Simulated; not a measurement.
# F6Cr2K2, PBE +U: a self-consistent calculation at fixed positions

Program: an electronic-structure code (development build), plane waves with its own PAW datasets. The cell matches entry 4124106 of the Crystallography Open Database, at 1.013 times its volume per atom.

## Input

Lengths are in Å, energies in eV and positions fractional. Keys for the starting density, mixing and convergence are left out.

```yaml
crystal:
  lattice:
    - [-3.11399345, 2.92395708, 4.30600144]
    - [3.11399345, -2.92395708, 4.30600144]
    - [2.73725486, 2.92395708, -4.30600144]
  symmetry: { detect: false, time_reversal: true }
  atoms:
    - { symbol: F, position: [0.202, 0.239, 0.441] }
    - { symbol: F, position: [0.798, 0.761, 0.559] }
    - { symbol: F, position: [0.7305, 0.2305, 0.5] }
    - { symbol: F, position: [0.2695, 0.7695, 0.5] }
    - { symbol: F, position: [0.72, 0.278, 0.998] }
    - { symbol: F, position: [0.28, 0.722, 0.002] }
    - { symbol: Cr, position: [0.0, 0.5, 0.5], spin: 3.0 }
    - { symbol: K, position: [0.2516, 0.2516, 0.0] }
    - { symbol: K, position: [0.7484, 0.7484, 0.0] }
    - { symbol: Cr, position: [0.5, 0.0, 0.5], spin: -3.0 }
kpoints:
  mp_grid: { grid: [4, 4, 5], shift: [0.5, 0.5, 0.5] }
magnetization:
  spin_polarized: true
scf:
  occupations: { method: fermi_dirac }
  lower_state_search: standard
hamiltonian:
  pseudopotentials: { kind: paw }
  xc: pbe
  hubbard:
    projectors: all-electron-ortho-atomic
    sites: [{ species: Cr, l: d, u_eff: 5.23 }]
basis:
  ecutwfc: 420
```

## Result

- Free energy: -14686.5837 eV per cell, -1468.6584 eV per atom (its zero depends on the PAW datasets)
- Energy extrapolated to zero smearing: -14686.5837 eV per cell
- Valence electrons: 88
- k-points at the start of the run: 40
- Spin: collinear
- Total spin moment of the cell: about -8.0 μB

Electrons near each atom are the smooth valence density's integral over a sphere (radii in Å: F 0.96, Cr 1.40, K 1.40). The spheres may overlap, only waves up to 11 Å⁻¹ are summed, and the values aren't ionic charges. The spin moments are the program's own, from other spheres that don't overlap.

| Atom | Electrons | Spin moment, μB |
|---|---|---|
| F 1 | 6.73 | -0.02 |
| F 2 | 6.73 | -0.02 |
| F 3 | 6.73 | -0.02 |
| F 4 | 6.73 | -0.02 |
| F 5 | 6.76 | -0.01 |
| F 6 | 6.76 | -0.01 |
| Cr 7 | 13.33 | -3.12 |
| K 8 | 7.82 | 0.00 |
| K 9 | 7.82 | 0.00 |
| Cr 10 | 13.38 | -3.11 |

Long-wave Fourier components of the smooth valence density, as its integral over the cell times exp(-iG·r), in electrons:

| h k l | d, Å | Re | Im |
|---|---|---|---|
| 0 1 -1 | 4.838 | -0.29 | 0.00 |
| 1 0 0 | 4.838 | -0.29 | 0.00 |
| 0 1 0 | 4.833 | 0.09 | 0.00 |
| 1 0 -1 | 4.833 | 0.09 | 0.00 |
| 1 1 -1 | 4.306 | 22.2 | 0.00 |
| 1 -1 0 | 4.272 | -21.3 | 0.00 |
| 0 0 1 | 4.005 | -20.7 | 0.00 |
| 0 2 -1 | 3.033 | -17.7 | 0.00 |
| 2 0 -1 | 3.033 | -17.7 | 0.00 |
| 1 1 0 | 2.933 | -17.0 | 0.00 |
| 1 1 -2 | 2.933 | -17.0 | 0.00 |
| 1 -1 1 | 2.924 | 20.1 | 0.00 |
| 1 -1 -1 | 2.920 | 18.1 | 0.00 |
| 1 2 -2 | 2.577 | 4.91 | 0.00 |

This state isn't known to be the ground state.
